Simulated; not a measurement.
# DyN, r2SCAN: a self-consistent calculation at fixed positions

Program: an electronic-structure code (development build), plane waves with its own PAW datasets. The cell is a known structure type with other elements put in, at an estimated volume. It was generated, and needn't be a real material.

## Input

Lengths are in Å, energies in eV and positions fractional. Keys for the starting density, mixing and convergence are left out.

```yaml
crystal:
  lattice:
    - [0.0, 2.36334235, 2.36334235]
    - [2.36334235, 0.0, 2.36334235]
    - [2.36334235, 2.36334235, 0.0]
  atoms:
    - { symbol: Dy, position: [0.0, 0.0, 0.0], spin: 5.0 }
    - { symbol: "N", position: [0.5, 0.5, 0.5] }
kpoints:
  mp_grid: { grid: [7, 7, 7], shift: [0.0, 0.0, 0.0] }
magnetization:
  spin_polarized: true
scf:
  occupations: { method: fermi_dirac }
hamiltonian:
  pseudopotentials: { kind: paw }
  xc: r2scan
basis:
  ecutwfc: 500
```

## Result

- Free energy: -11006.5856 eV per cell, -5503.2928 eV per atom (its zero depends on the PAW datasets)
- Energy extrapolated to zero smearing: -11006.5774 eV per cell
- Valence electrons: 25
- k-points at the start of the run: 172 (the crystal's symmetry wasn't imposed)
- Spin: collinear
- Total spin moment of the cell: about 5.0 μB

Electrons near each atom are the smooth valence density's integral over a sphere (radii in Å: Dy 1.40, N 1.02). The spheres may overlap, only waves up to 11 Å⁻¹ are summed, and the values aren't ionic charges. The spin moments are the program's own, from other spheres that don't overlap.

| Atom | Electrons | Spin moment, μB |
|---|---|---|
| Dy 1 | 18.09 | 4.96 |
| N 2 | 4.98 | -0.03 |

Long-wave Fourier components of the smooth valence density, as its integral over the cell times exp(-iG·r), in electrons:

| h k l | d, Å | Re | Im |
|---|---|---|---|
| 0 0 1 | 2.729 | 8.42 | 0.00 |
| 0 1 0 | 2.729 | 8.45 | 0.00 |
| 1 0 0 | 2.729 | 8.42 | 0.00 |
| 1 1 1 | 2.729 | 8.42 | 0.00 |
| 0 1 1 | 2.363 | 13.0 | 0.00 |
| 1 0 1 | 2.363 | 13.0 | 0.00 |
| 1 1 0 | 2.363 | 13.0 | 0.00 |
| 0 1 -1 | 1.671 | 7.92 | 0.00 |
| 1 0 -1 | 1.671 | 7.89 | 0.00 |
| 1 1 2 | 1.671 | 7.89 | 0.00 |
| 1 2 1 | 1.671 | 7.92 | 0.00 |
| 1 -1 0 | 1.671 | 7.92 | 0.00 |
| 2 1 1 | 1.671 | 7.89 | 0.00 |
| 0 1 2 | 1.425 | 4.02 | 0.00 |

This state isn't known to be the ground state. An open f shell has many self-consistent states, and a run often ends in a higher one.
